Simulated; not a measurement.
# BaS, a composed functional: a self-consistent calculation at fixed positions

Program: an electronic-structure code (development build), plane waves with its own PAW datasets. The cell is a known structure type with other elements put in, at an estimated volume, with no exact symmetry. It was generated, and needn't be a real material.

## Input

Lengths are in Å, energies in eV and positions fractional. Keys for the starting density, mixing and convergence are left out.

```yaml
crystal:
  lattice:
    - [-0.00367725, 3.36968654, 3.37894435]
    - [3.29781691, 0.07071751, 3.30455058]
    - [3.25955794, 3.25703381, 0.10897548]
  atoms:
    - { symbol: Ba, position: [0.98772, 0.011357, 0.991677] }
    - { symbol: S, position: [0.494213, 0.494701, 0.518323] }
kpoints:
  mp_grid: { grid: [5, 5, 5], shift: [0.5, 0.5, 0.5] }
magnetization:
  spin_polarized: false
scf:
  occupations: { method: fermi_dirac }
  lower_state_search: "off"
hamiltonian:
  pseudopotentials: { kind: paw }
  xc: { exchange: { b88: 0.8, rpw86: 0.2 }, correlation: pbe }
basis:
  ecutwfc: 420
```

## Result

- Free energy: -6891.6632 eV per cell, -3445.8316 eV per atom (its zero depends on the PAW datasets)
- Energy extrapolated to zero smearing: -6891.6632 eV per cell
- Valence electrons: 16
- k-points at the start of the run: 63
- Spin: not polarised

Electrons near each atom are the smooth valence density's integral over a sphere (radii in Å: Ba 1.40, S 1.32). The spheres may overlap, only waves up to 11 Å⁻¹ are summed, and the values aren't ionic charges.

| Atom | Electrons |
|---|---|
| Ba 1 | 7.33 |
| S 2 | 5.28 |

Long-wave Fourier components of the smooth valence density, as its integral over the cell times exp(-iG·r), in electrons:

| h k l | d, Å | Re | Im |
|---|---|---|---|
| 1 0 0 | 3.862 | 1.10 | 0.24 |
| 1 1 1 | 3.856 | 1.11 | 0.47 |
| 0 1 0 | 3.747 | 1.07 | -0.47 |
| 0 0 1 | 3.689 | 1.08 | 0.67 |
| 1 1 0 | 3.283 | 7.16 | 0.24 |
| 0 1 1 | 3.280 | 7.14 | -0.34 |
| 1 0 1 | 3.274 | 7.09 | 0.26 |
| 2 1 1 | 2.386 | 3.48 | 0.25 |
| 1 2 1 | 2.333 | 3.26 | -0.04 |
| 1 -1 0 | 2.333 | 3.23 | 0.28 |
| 1 0 -1 | 2.308 | 3.12 | 0.25 |
| 1 1 2 | 2.302 | 3.08 | -0.02 |
| 0 1 -1 | 2.256 | 2.87 | -0.02 |
| 2 2 1 | 2.014 | 0.29 | 0.05 |

This state isn't known to be the ground state.
